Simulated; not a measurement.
# O6Pb2TeMg, LDA with spin-orbit coupling: a self-consistent calculation at fixed positions

Program: an electronic-structure code (development build), plane waves with its own PAW datasets. The cell is strained, with displaced atoms. It was generated, and needn't be a real material.

## Input

Lengths are in Å, energies in eV and positions fractional. Keys for the starting density, mixing and convergence are left out.

```yaml
crystal:
  lattice:
    - [0.036677, 3.951797, 3.78552]
    - [3.949117, 0.031097, 3.7911]
    - [3.971652, 3.979911, 0.008562]
  atoms:
    - { symbol: O, position: [0.709375, 0.279766, 0.244498] }
    - { symbol: O, position: [0.277628, 0.756951, 0.250984] }
    - { symbol: O, position: [0.260792, 0.750996, 0.734774] }
    - { symbol: O, position: [0.724391, 0.321477, 0.720445] }
    - { symbol: O, position: [0.222844, 0.231445, 0.786031] }
    - { symbol: O, position: [0.764832, 0.760421, 0.289029] }
    - { symbol: Pb, position: [0.273282, 0.280762, 0.243101] }
    - { symbol: Pb, position: [0.785824, 0.757367, 0.747463] }
    - { symbol: Te, position: [0.512225, 0.508867, 0.502469] }
    - { symbol: Mg, position: [0.008664, 0.022897, 0.013652] }
kpoints:
  mp_grid: { grid: [4, 4, 4], shift: [0.5, 0.5, 0.5] }
magnetization:
  noncollinear: true
  spin_orbit: true
scf:
  occupations: { method: fermi_dirac }
hamiltonian:
  pseudopotentials: { kind: paw_fr }
  xc: lda
basis:
  ecutwfc: 420
```

## Result

- Free energy: -35337.9279 eV per cell, -3533.7928 eV per atom (its zero depends on the PAW datasets)
- Energy extrapolated to zero smearing: -35337.9279 eV per cell
- Valence electrons: 90
- k-points at the start of the run: 32
- Spin: spinor wavefunctions, with every site's spin moment under 0.01 μB

Electrons near each atom are the smooth valence density's integral over a sphere (radii in Å: O 0.95, Pb 1.40, Te 1.40, Mg 1.40). The spheres may overlap, only waves up to 11 Å⁻¹ are summed, and the values aren't ionic charges.

| Atom | Electrons |
|---|---|
| O 1 | 5.74 |
| O 2 | 5.73 |
| O 3 | 5.75 |
| O 4 | 5.89 |
| O 5 | 5.76 |
| O 6 | 5.75 |
| Pb 7 | 11.90 |
| Pb 8 | 11.87 |
| Te 9 | 15.86 |
| Mg 10 | 11.11 |

Long-wave Fourier components of the smooth valence density, as its integral over the cell times exp(-iG·r), in electrons:

| h k l | d, Å | Re | Im |
|---|---|---|---|
| 1 1 1 | 4.520 | -1.26 | -0.97 |
| 0 0 1 | 4.507 | -4.83 | -0.58 |
| 0 1 0 | 4.474 | -7.19 | 0.31 |
| 1 0 0 | 4.465 | -4.87 | 0.12 |
| 1 0 1 | 3.950 | 10.6 | -0.48 |
| 0 1 1 | 3.942 | 10.1 | -4.32 |
| 1 1 0 | 3.784 | 10.9 | -0.74 |
| 1 1 2 | 2.811 | 19.1 | -11.1 |
| 1 -1 0 | 2.769 | 21.7 | -3.75 |
| 1 2 1 | 2.735 | 18.1 | -11.6 |
| 2 1 1 | 2.733 | 18.9 | -6.43 |
| 0 1 -1 | 2.732 | 21.0 | -3.62 |
| 1 0 -1 | 2.725 | 20.4 | -6.46 |
| 2 1 2 | 2.383 | 5.21 | -2.00 |

This state isn't known to be the ground state.
